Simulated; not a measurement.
# Dy2Cl4, PBE: a self-consistent calculation at fixed positions

Program: an electronic-structure code (development build), plane waves with its own PAW datasets. The cell is a known structure type with other elements put in, at an estimated volume. It was generated, and needn't be a real material.

## Input

Lengths are in Å, energies in eV and positions fractional. Keys for the starting density, mixing and convergence are left out.

```yaml
crystal:
  lattice:
    - [3.28374754, 3.28374754, 0.0]
    - [-3.28374754, 3.28374754, 0.0]
    - [0.0, 0.0, 6.56749509]
  atoms:
    - { symbol: Dy, position: [0.0, 0.0, 0.0], spin: 4.0 }
    - { symbol: Dy, position: [0.5, 0.5, 0.5], spin: 4.0 }
    - { symbol: Cl, position: [0.5, 0.0, 0.25] }
    - { symbol: Cl, position: [0.0, 0.5, 0.75] }
    - { symbol: Cl, position: [0.5, 0.0, 0.75] }
    - { symbol: Cl, position: [0.0, 0.5, 0.25] }
kpoints:
  mp_grid: { grid: [4, 4, 3], shift: [0.5, 0.5, 0.0] }
magnetization:
  spin_polarized: true
scf:
  occupations: { method: fermi_dirac }
hamiltonian:
  pseudopotentials: { kind: paw }
  xc: pbe
basis:
  ecutwfc: 420
```

## Result

- Free energy: -25541.4085 eV per cell, -4256.9014 eV per atom (its zero depends on the PAW datasets)
- Energy extrapolated to zero smearing: -25541.3244 eV per cell
- Valence electrons: 68
- k-points at the start of the run: 24 (the crystal's symmetry wasn't imposed)
- Spin: collinear
- Total spin moment of the cell: about 8.4 μB

Electrons near each atom are the smooth valence density's integral over a sphere (radii in Å: Dy 1.40, Cl 1.28). The spheres may overlap, only waves up to 11 Å⁻¹ are summed, and the values aren't ionic charges. The spin moments are the program's own, from other spheres that don't overlap.

| Atom | Electrons | Spin moment, μB |
|---|---|---|
| Dy 1 | 17.90 | 4.18 |
| Dy 2 | 17.90 | 4.18 |
| Cl 3 | 6.31 | 0.00 |
| Cl 4 | 6.31 | 0.00 |
| Cl 5 | 6.31 | 0.00 |
| Cl 6 | 6.31 | 0.00 |

Long-wave Fourier components of the smooth valence density, as the integral over the cell of the density times exp(-iG·r), in electrons:

| h k l | d, Å | Re | Im |
|---|---|---|---|
| 0 1 1 | 3.792 | 29.3 | 0.00 |
| 0 1 -1 | 3.792 | 29.3 | 0.00 |
| 1 0 1 | 3.792 | 29.3 | 0.00 |
| 1 0 -1 | 3.792 | 29.3 | 0.00 |
| 0 0 2 | 3.284 | 11.1 | 0.00 |
| 1 -1 0 | 3.284 | 11.1 | 0.00 |
| 1 1 0 | 3.284 | 11.1 | 0.00 |
| 1 -1 2 | 2.322 | 29.5 | 0.00 |
| 1 -1 -2 | 2.322 | 29.5 | 0.00 |
| 1 1 2 | 2.322 | 29.5 | 0.00 |
| 1 1 -2 | 2.322 | 29.5 | 0.00 |
| 0 2 0 | 2.322 | 29.5 | 0.00 |
| 2 0 0 | 2.322 | 29.5 | 0.00 |
| 0 1 3 | 1.980 | 17.3 | 0.00 |

This state isn't known to be the ground state. An open f shell has many self-consistent states, and a run often ends in a higher one.
